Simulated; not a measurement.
# Er2Si2O8, PBE: a self-consistent calculation at fixed positions

Program: an electronic-structure code (development build), plane waves with its own PAW datasets. The cell is a known structure type with other elements put in, then strained and with its atoms displaced. It was generated, and needn't be a real material.

## Input

Lengths are in Å, energies in eV and positions fractional. Keys for the starting density, mixing and convergence are left out.

```yaml
crystal:
  lattice:
    - [-3.415026, 3.466772, 3.204252]
    - [3.403237, -3.430301, 3.151062]
    - [3.391337, 3.406613, -3.164055]
  atoms:
    - { symbol: Er, position: [0.87055, 0.133106, 0.749844] }
    - { symbol: Er, position: [0.12219, 0.87084, 0.233381] }
    - { symbol: Si, position: [0.359456, 0.611386, 0.726926] }
    - { symbol: Si, position: [0.621445, 0.360145, 0.237732] }
    - { symbol: O, position: [0.247254, 0.210713, 0.050507] }
    - { symbol: O, position: [0.193029, 0.634562, 0.942707] }
    - { symbol: O, position: [0.644345, 0.19814, 0.444019] }
    - { symbol: O, position: [0.187237, 0.257612, 0.555678] }
    - { symbol: O, position: [0.729384, 0.809709, 0.922771] }
    - { symbol: O, position: [0.801853, 0.72115, 0.417292] }
    - { symbol: O, position: [0.365043, 0.799172, 0.565243] }
    - { symbol: O, position: [0.816807, 0.376792, 0.075901] }
kpoints:
  mp_grid: { grid: [4, 4, 4], shift: [0.5, 0.0, 0.5] }
magnetization:
  spin_polarized: false
scf:
  occupations: { method: fermi_dirac }
  lower_state_search: "off"
hamiltonian:
  pseudopotentials: { kind: paw }
  xc: pbe
basis:
  ecutwfc: 420
```

## Result

- Free energy: -29993.0729 eV per cell, -2499.4227 eV per atom (its zero depends on the PAW datasets)
- Energy extrapolated to zero smearing: -29992.4708 eV per cell
- Valence electrons: 100
- k-points at the start of the run: 32
- Spin: not polarised

Electrons near each atom are the smooth valence density's integral over a sphere (radii in Å: Er 1.40, Si 1.40, O 0.95). The spheres may overlap, only waves up to 11 Å⁻¹ are summed, and the values aren't ionic charges.

| Atom | Electrons |
|---|---|
| Er 1 | 20.17 |
| Er 2 | 20.09 |
| Si 3 | 6.16 |
| Si 4 | 5.92 |
| O 5 | 5.69 |
| O 6 | 5.72 |
| O 7 | 5.74 |
| O 8 | 5.78 |
| O 9 | 5.69 |
| O 10 | 5.71 |
| O 11 | 5.77 |
| O 12 | 5.78 |

Long-wave Fourier components of the smooth valence density, as its integral over the cell times exp(-iG·r), in electrons:

| h k l | d, Å | Re | Im |
|---|---|---|---|
| 1 -1 0 | 4.849 | -2.26 | 1.39 |
| 0 0 1 | 4.815 | 1.64 | -0.20 |
| 1 0 0 | 4.693 | 22.7 | 0.56 |
| 1 0 -1 | 4.650 | 22.6 | -0.28 |
| 0 1 -1 | 4.639 | -21.1 | 0.51 |
| 0 1 0 | 4.633 | 19.3 | -0.55 |
| 1 -1 1 | 3.437 | -39.0 | -1.87 |
| 1 -1 -1 | 3.397 | 39.8 | -0.20 |
| 1 1 -1 | 3.178 | -0.13 | 0.54 |
| 2 -1 0 | 2.781 | -8.92 | -2.44 |
| 1 0 1 | 2.765 | -6.71 | -2.68 |
| 2 -1 -1 | 2.762 | 5.91 | 1.12 |
| 1 -2 1 | 2.755 | -7.23 | 0.37 |
| 0 1 -2 | 2.746 | -9.26 | -0.30 |

This state isn't known to be the ground state.
